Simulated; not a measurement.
# As2Mn2Rb2, a composed functional: a self-consistent calculation at fixed positions

Program: an electronic-structure code (development build), plane waves with its own PAW datasets. The cell is strained, with displaced atoms. It was generated, and needn't be a real material.

## Input

Lengths are in Å, energies in eV and positions fractional. Keys for the starting density, mixing and convergence are left out.

```yaml
crystal:
  lattice:
    - [4.379912, -0.018072, -0.036312]
    - [-0.018072, 4.507868, 0.022067]
    - [-0.066551, 0.040442, 8.199253]
  atoms:
    - { symbol: As, position: [0.940485, 0.537083, 0.188857] }
    - { symbol: As, position: [0.486369, 0.980176, 0.837286] }
    - { symbol: Mn, position: [0.997896, 0.094195, 0.003569], spin: 4.5 }
    - { symbol: Mn, position: [0.44669, 0.548122, 0.994078], spin: -4.5 }
    - { symbol: Rb, position: [0.060299, 0.53441, 0.637515] }
    - { symbol: Rb, position: [0.5558, 0.956374, 0.368958] }
kpoints:
  mp_grid: { grid: [3, 2, 1], shift: [0, 0, 0] }
magnetization:
  spin_polarized: true
scf:
  occupations: { method: methfessel_paxton, width: 0.1708 }
hamiltonian:
  pseudopotentials: { kind: paw }
  xc:
    exchange: pbe
    correlation: pbe
    exx: { coeff: 0.448, omega: 0.264 }
basis:
  ecutwfc: 420
```

## Result

The hybrid ran on the mesh above. Its free energy and density were then corrected to a 4×4×3 mesh, by adding the change that a PBE run showed between the two meshes.

- Free energy: -24059.5548 eV per cell, -4009.9258 eV per atom (its zero depends on the PAW datasets)
- Valence electrons: 78
- k-points at the start of the run: 4
- Spin: collinear
- Total spin moment of the cell: about 0.0 μB

Electrons near each atom are the smooth valence density's integral over a sphere (radii in Å: As 1.40, Mn 1.40, Rb 1.40). The spheres may overlap, only waves up to 11 Å⁻¹ are summed, and the values aren't ionic charges. The spin moments are the program's own, from other spheres that don't overlap.

| Atom | Electrons | Spin moment, μB |
|---|---|---|
| As 1 | 14.20 | 0.00 |
| As 2 | 14.31 | 0.00 |
| Mn 3 | 13.96 | 4.42 |
| Mn 4 | 14.05 | -4.25 |
| Rb 5 | 7.50 | 0.00 |
| Rb 6 | 7.51 | 0.00 |

Long-wave Fourier components of the smooth valence density, as its integral over the cell times exp(-iG·r), in electrons:

| h k l | d, Å | Re | Im |
|---|---|---|---|
| 0 0 1 | 8.198 | 30.5 | -0.67 |
| 0 1 0 | 4.508 | -1.38 | 4.17 |
| 1 0 0 | 4.379 | -0.21 | -0.58 |
| 0 0 2 | 4.099 | 8.16 | 2.78 |
| 0 1 1 | 3.966 | 1.41 | 9.19 |
| 0 1 -1 | 3.934 | -0.97 | -15.3 |
| 1 0 -1 | 3.889 | -9.09 | 10.8 |
| 1 0 1 | 3.837 | 6.69 | -15.9 |
| 1 -1 0 | 3.154 | -9.88 | 10.1 |
| 1 1 0 | 3.128 | -9.21 | -6.30 |
| 0 1 2 | 3.047 | 1.29 | 17.8 |
| 0 1 -2 | 3.018 | 1.81 | -27.9 |
| 1 0 -2 | 3.017 | -2.56 | 19.1 |
| 1 0 2 | 2.969 | -1.21 | -29.5 |

This state isn't known to be the ground state.
